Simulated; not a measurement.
# O2LiCr, a composed functional: a self-consistent calculation at fixed positions

Program: an electronic-structure code (development build), plane waves with its own PAW datasets. The cell is strained, with displaced atoms. It was generated, and needn't be a real material.

## Input

Lengths are in Å, energies in eV and positions fractional. Keys for the starting density, mixing and convergence are left out.

```yaml
crystal:
  lattice:
    - [2.806348, 0.003302, 0.003009]
    - [-1.400315, 2.411978, -0.005857]
    - [0.003082, -1.617418, 4.615274]
  atoms:
    - { symbol: O, position: [0.318586, 0.465514, 0.735757] }
    - { symbol: O, position: [0.715341, 0.538354, 0.260868] }
    - { symbol: Li, position: [0.981807, 0.049948, 0.004647] }
    - { symbol: Cr, position: [0.508863, 0.00206, 0.522691], spin: 3.0 }
kpoints:
  mp_grid: { grid: [7, 8, 4], shift: [0, 0, 0] }
magnetization:
  spin_polarized: true
scf:
  occupations: { method: fermi_dirac }
hamiltonian:
  pseudopotentials: { kind: paw }
  xc:
    exchange: hjs_pbesol
    correlation: pbesol
    exx: { coeff: 0.314, omega: 0.19 }
basis:
  ecutwfc: 420
```

## Result

- Free energy: -4691.7201 eV per cell, -1172.9300 eV per atom (its zero depends on the PAW datasets)
- Energy extrapolated to zero smearing: -4691.7201 eV per cell
- Valence electrons: 29
- k-points at the start of the run: 114
- Spin: collinear
- Total spin moment of the cell: about 3.0 μB

Electrons near each atom are the smooth valence density's integral over a sphere (radii in Å: O 0.95, Li 1.40, Cr 1.40). The spheres may overlap, only waves up to 11 Å⁻¹ are summed, and the values aren't ionic charges. The spin moments are the program's own, from other spheres that don't overlap.

| Atom | Electrons | Spin moment, μB |
|---|---|---|
| O 1 | 5.96 | 0.05 |
| O 2 | 5.83 | 0.05 |
| Li 3 | 4.15 | 0.00 |
| Cr 4 | 14.91 | 2.17 |

Long-wave Fourier components of the smooth valence density, as the integral over the cell of the density times exp(-iG·r), in electrons:

| h k l | d, Å | Re | Im |
|---|---|---|---|
| 0 0 1 | 4.612 | -9.79 | 1.49 |
| 1 0 0 | 2.392 | -8.64 | 0.88 |
| 1 -1 0 | 2.386 | -2.32 | 0.69 |
| 0 1 -1 | 2.379 | -7.31 | -1.44 |
| 0 0 2 | 2.306 | 1.76 | -2.42 |
| 1 0 -1 | 2.292 | 2.54 | 1.70 |
| 1 -1 1 | 2.290 | 2.53 | -0.21 |
| 0 1 0 | 2.276 | 2.08 | -0.52 |
| 1 0 1 | 1.988 | 13.8 | -1.76 |
| 0 1 -2 | 1.983 | 13.8 | 1.20 |
| 1 -1 -1 | 1.982 | 12.7 | 0.78 |
| 1 -1 2 | 1.827 | -6.44 | 2.60 |
| 1 0 -2 | 1.825 | -1.94 | -1.41 |
| 0 1 1 | 1.816 | -2.92 | 0.41 |

This state isn't known to be the ground state. A hybrid can settle in a wrong state on a partly filled d or f shell, so these values are doubtful.
